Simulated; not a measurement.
# NiHf, r2SCAN0: a self-consistent calculation at fixed positions

Program: an electronic-structure code (development build), plane waves with its own PAW datasets. The cell is a known structure type with other elements put in, at an estimated volume. It was generated, and needn't be a real material.

## Input

Lengths are in Å, energies in eV and positions fractional. Keys for the starting density, mixing and convergence are left out.

```yaml
crystal:
  lattice:
    - [3.317152, 0.0, 0.0]
    - [0.0, 3.317152, 0.0]
    - [0.0, 0.0, 3.317152]
  atoms:
    - { symbol: Ni, position: [0.0, 0.0, 0.0] }
    - { symbol: Hf, position: [0.5, 0.5, 0.5] }
kpoints:
  mp_grid: { grid: [4, 4, 4], shift: [0, 0, 0] }
magnetization:
  spin_polarized: false
scf:
  occupations: { method: fermi_dirac }
hamiltonian:
  pseudopotentials: { kind: paw }
  xc: r2scan0
basis:
  ecutwfc: 500
```

## Result

The hybrid ran on the mesh above. Its free energy and density were then corrected to a 5×5×5 mesh, by adding the change that an r2SCAN run showed between the two meshes.

- Free energy: -21571.1229 eV per cell, -10785.5614 eV per atom (its zero depends on the PAW datasets)
- Valence electrons: 44
- k-points at the start of the run: 10
- Spin: not polarised

Electrons near each atom are the smooth valence density's integral over a sphere (radii in Å: Ni 1.38, Hf 1.40). The spheres may overlap, only waves up to 11 Å⁻¹ are summed, and the values aren't ionic charges.

| Atom | Electrons |
|---|---|
| Ni 1 | 17.64 |
| Hf 2 | 23.60 |

Long-wave Fourier components of the smooth valence density, as the integral over the cell of the density times exp(-iG·r), in electrons:

| h k l | d, Å | Re | Im |
|---|---|---|---|
| 0 0 1 | 3.317 | -3.99 | 0.00 |
| 0 1 0 | 3.317 | -3.99 | 0.00 |
| 1 0 0 | 3.317 | -3.99 | 0.00 |
| 0 1 1 | 2.346 | 26.1 | 0.00 |
| 0 1 -1 | 2.346 | 26.1 | 0.00 |
| 1 0 1 | 2.346 | 26.1 | 0.00 |
| 1 0 -1 | 2.346 | 26.1 | 0.00 |
| 1 1 0 | 2.346 | 26.1 | 0.00 |
| 1 -1 0 | 2.346 | 26.1 | 0.00 |
| 1 1 1 | 1.915 | -1.56 | 0.00 |
| 1 1 -1 | 1.915 | -1.56 | 0.00 |
| 1 -1 1 | 1.915 | -1.56 | 0.00 |
| 1 -1 -1 | 1.915 | -1.56 | 0.00 |
| 0 0 2 | 1.659 | 18.2 | 0.00 |

This state isn't known to be the ground state. Spin polarisation was switched off, and a magnetic state may lie much lower.
